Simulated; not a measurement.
# Sr2Hg4, r2SCAN: a self-consistent calculation at fixed positions

Program: an electronic-structure code (development build), plane waves with its own PAW datasets. The cell is a known structure type with other elements put in, then strained and with its atoms displaced. It was generated, and needn't be a real material.

## Input

Lengths are in Å, energies in eV and positions fractional. Keys for the starting density, mixing and convergence are left out.

```yaml
crystal:
  lattice:
    - [0.074047, 4.404026, 4.484509]
    - [4.684844, 0.008279, 4.550276]
    - [4.606151, 4.391101, 0.086972]
  atoms:
    - { symbol: Sr, position: [0.003274, 0.971217, 0.983472] }
    - { symbol: Sr, position: [0.24107, 0.219566, 0.289219] }
    - { symbol: Hg, position: [0.635096, 0.622171, 0.643959] }
    - { symbol: Hg, position: [0.14026, 0.578348, 0.650646] }
    - { symbol: Hg, position: [0.668984, 0.593523, 0.097188] }
    - { symbol: Hg, position: [0.624062, 0.165004, 0.65387] }
kpoints:
  mp_grid: { grid: [4, 4, 4], shift: [0.5, 0.0, 0.5] }
magnetization:
  spin_polarized: false
scf:
  occupations: { method: fermi_dirac }
  lower_state_search: "off"
hamiltonian:
  pseudopotentials: { kind: paw }
  xc: r2scan
basis:
  ecutwfc: 500
```

## Result

- Free energy: -62423.5263 eV per cell, -10403.9211 eV per atom (its zero depends on the PAW datasets)
- Energy extrapolated to zero smearing: -62423.4542 eV per cell
- Valence electrons: 100
- k-points at the start of the run: 32
- Spin: not polarised

Electrons near each atom are the smooth valence density's integral over a sphere (radii in Å: Sr 1.40, Hg 1.40). The spheres may overlap, only waves up to 11 Å⁻¹ are summed, and the values aren't ionic charges.

| Atom | Electrons |
|---|---|
| Sr 1 | 7.98 |
| Sr 2 | 7.97 |
| Hg 3 | 18.59 |
| Hg 4 | 18.59 |
| Hg 5 | 18.58 |
| Hg 6 | 18.60 |

Long-wave Fourier components of the smooth valence density, as its integral over the cell times exp(-iG·r), in electrons:

| h k l | d, Å | Re | Im |
|---|---|---|---|
| 1 1 1 | 5.247 | -17.5 | -12.4 |
| 0 1 0 | 5.233 | -24.1 | 8.84 |
| 1 0 0 | 5.137 | -13.1 | 18.9 |
| 0 0 1 | 5.116 | -10.7 | 25.0 |
| 0 1 1 | 4.606 | 1.13 | -0.10 |
| 1 1 0 | 4.472 | -1.12 | -1.29 |
| 1 0 1 | 4.393 | 0.08 | 1.69 |
| 1 2 1 | 3.264 | 11.1 | 21.7 |
| 1 -1 0 | 3.181 | 9.48 | -6.97 |
| 1 1 2 | 3.177 | 7.75 | -8.39 |
| 1 0 -1 | 3.156 | 10.4 | 8.82 |
| 2 1 1 | 3.142 | 8.40 | -2.51 |
| 0 1 -1 | 3.127 | 7.65 | 10.3 |
| 1 2 2 | 2.784 | 9.90 | -20.8 |

This state isn't known to be the ground state.
